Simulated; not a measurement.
# CrPO4, PBE: a self-consistent calculation at fixed positions

Program: an electronic-structure code (development build), plane waves with its own PAW datasets. The cell is a known structure type with other elements put in, at an estimated volume. It was generated, and needn't be a real material.

## Input

Lengths are in Å, energies in eV and positions fractional. Keys for the starting density, mixing and convergence are left out.

```yaml
crystal:
  lattice:
    - [-2.351615, 2.351615, 3.186679]
    - [2.351615, -2.351615, 3.186679]
    - [2.351615, 2.351615, -3.186679]
  atoms:
    - { symbol: Cr, position: [0.0, 0.0, 0.0] }
    - { symbol: P, position: [0.25, 0.75, 0.5] }
    - { symbol: O, position: [0.389, 0.35, 0.503] }
    - { symbol: O, position: [0.65, 0.153, 0.039] }
    - { symbol: O, position: [0.847, 0.886, 0.497] }
    - { symbol: O, position: [0.114, 0.611, 0.961] }
kpoints:
  mp_grid: { grid: [5, 5, 5], shift: [0.5, 0.5, 0.5] }
magnetization:
  spin_polarized: false
scf:
  occupations: { method: cold, width: 0.0196 }
  lower_state_search: "off"
hamiltonian:
  pseudopotentials: { kind: paw }
  xc: pbe
basis:
  ecutwfc: 420
```

## Result

- Free energy: -6397.8183 eV per cell, -1066.3030 eV per atom (its zero depends on the PAW datasets)
- Energy extrapolated to zero smearing: -6397.8186 eV per cell
- Valence electrons: 43
- k-points at the start of the run: 21
- Spin: not polarised

Electrons near each atom are the smooth valence density's integral over a sphere (radii in Å: Cr 1.40, P 1.39, O 0.95). The spheres may overlap, only waves up to 11 Å⁻¹ are summed, and the values aren't ionic charges.

| Atom | Electrons |
|---|---|
| Cr 1 | 14.59 |
| P 2 | 4.62 |
| O 3 | 5.55 |
| O 4 | 5.55 |
| O 5 | 5.55 |
| O 6 | 5.55 |

Long-wave Fourier components of the smooth valence density, as its integral over the cell times exp(-iG·r), in electrons:

| h k l | d, Å | Re | Im |
|---|---|---|---|
| 0 1 0 | 3.784 | 10.3 | 0.63 |
| 0 1 -1 | 3.784 | 10.3 | -0.63 |
| 1 0 0 | 3.784 | 10.3 | -0.63 |
| 1 0 -1 | 3.784 | 10.3 | 0.63 |
| 0 0 1 | 3.326 | 7.64 | 0.00 |
| 1 -1 0 | 3.326 | 7.64 | 0.00 |
| 1 1 -1 | 3.187 | 9.45 | 0.00 |
| 1 -1 1 | 2.352 | -5.50 | 0.00 |
| 1 -1 -1 | 2.352 | -5.50 | 0.00 |
| 0 2 -1 | 2.301 | 8.29 | -13.9 |
| 1 1 0 | 2.301 | 8.29 | 13.9 |
| 1 1 -2 | 2.301 | 8.29 | 13.9 |
| 2 0 -1 | 2.301 | 8.29 | -13.9 |
| 0 1 1 | 1.997 | 4.63 | -1.31 |

This state isn't known to be the ground state.
